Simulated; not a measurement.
# N8Be4Si4, r2SCAN: a self-consistent calculation at fixed positions

Program: an electronic-structure code (development build), plane waves with its own PAW datasets. The cell is strained, with displaced atoms. It was generated, and needn't be a real material.

## Input

Lengths are in Å, energies in eV and positions fractional. Keys for the starting density, mixing and convergence are left out.

```yaml
crystal:
  lattice:
    - [4.858042, -0.024197, 0.029769]
    - [-0.02794, 5.624656, 0.05897]
    - [0.027956, 0.04796, 4.64482]
  atoms:
    - { symbol: "N", position: [0.082502, 0.153657, 0.418793] }
    - { symbol: "N", position: [0.913435, 0.860665, 0.866891] }
    - { symbol: "N", position: [0.378318, 0.614379, 0.884947] }
    - { symbol: "N", position: [0.593541, 0.40201, 0.333079] }
    - { symbol: Be, position: [0.079759, 0.605101, 0.969052] }
    - { symbol: Be, position: [0.935634, 0.350068, 0.488194] }
    - { symbol: Be, position: [0.417057, 0.112402, 0.498906] }
    - { symbol: Be, position: [0.581736, 0.86222, 0.018955] }
    - { symbol: "N", position: [0.059517, 0.63271, 0.374309] }
    - { symbol: "N", position: [0.919817, 0.37418, 0.852002] }
    - { symbol: "N", position: [0.396154, 0.123439, 0.911728] }
    - { symbol: "N", position: [0.624608, 0.857522, 0.381421] }
    - { symbol: Si, position: [0.10738, 0.093387, 0.003061] }
    - { symbol: Si, position: [0.914129, 0.867448, 0.491537] }
    - { symbol: Si, position: [0.407987, 0.633732, 0.498071] }
    - { symbol: Si, position: [0.564361, 0.386051, 0.004249] }
kpoints:
  mp_grid: { grid: [4, 3, 4], shift: [0.0, 0.0, 0.5] }
magnetization:
  spin_polarized: false
scf:
  occupations: { method: fermi_dirac }
  lower_state_search: "off"
hamiltonian:
  pseudopotentials: { kind: paw }
  xc: r2scan
basis:
  ecutwfc: 500
```

## Result

- Free energy: -6022.6318 eV per cell, -376.4145 eV per atom (its zero depends on the PAW datasets)
- Energy extrapolated to zero smearing: -6022.6318 eV per cell
- Valence electrons: 64
- k-points at the start of the run: 24
- Spin: not polarised

Electrons near each atom are the smooth valence density's integral over a sphere (radii in Å: N 1.02, Be 1.31, Si 1.40). The spheres may overlap, only waves up to 11 Å⁻¹ are summed, and the values aren't ionic charges.

| Atom | Electrons |
|---|---|
| N 1 | 5.38 |
| N 2 | 5.38 |
| N 3 | 5.46 |
| N 4 | 5.44 |
| Be 5 | 4.43 |
| Be 6 | 4.65 |
| Be 7 | 2.83 |
| Be 8 | 3.36 |
| N 9 | 5.39 |
| N 10 | 5.24 |
| N 11 | 5.55 |
| N 12 | 5.58 |
| Si 13 | 5.90 |
| Si 14 | 6.88 |
| Si 15 | 5.48 |
| Si 16 | 6.38 |

Long-wave Fourier components of the smooth valence density, as the integral over the cell of the density times exp(-iG·r), in electrons:

| h k l | d, Å | Re | Im |
|---|---|---|---|
| 0 1 0 | 5.623 | -1.68 | 1.18 |
| 1 0 0 | 4.858 | 2.10 | -0.19 |
| 0 0 1 | 4.644 | 0.30 | -0.28 |
| 1 -1 0 | 3.695 | 3.58 | -0.08 |
| 1 1 0 | 3.658 | 0.04 | 0.17 |
| 0 1 1 | 3.618 | 0.04 | -1.23 |
| 0 1 -1 | 3.545 | -0.54 | -3.07 |
| 1 0 1 | 3.377 | -0.67 | 0.19 |
| 1 0 -1 | 3.336 | -4.56 | -4.56 |
| 1 1 1 | 2.906 | 0.99 | 1.40 |
| 1 -1 -1 | 2.897 | 0.08 | -1.46 |
| 1 -1 1 | 2.885 | -2.42 | -3.70 |
| 1 1 -1 | 2.842 | 0.72 | 1.14 |
| 0 2 0 | 2.812 | -1.09 | -0.01 |

This state isn't known to be the ground state.
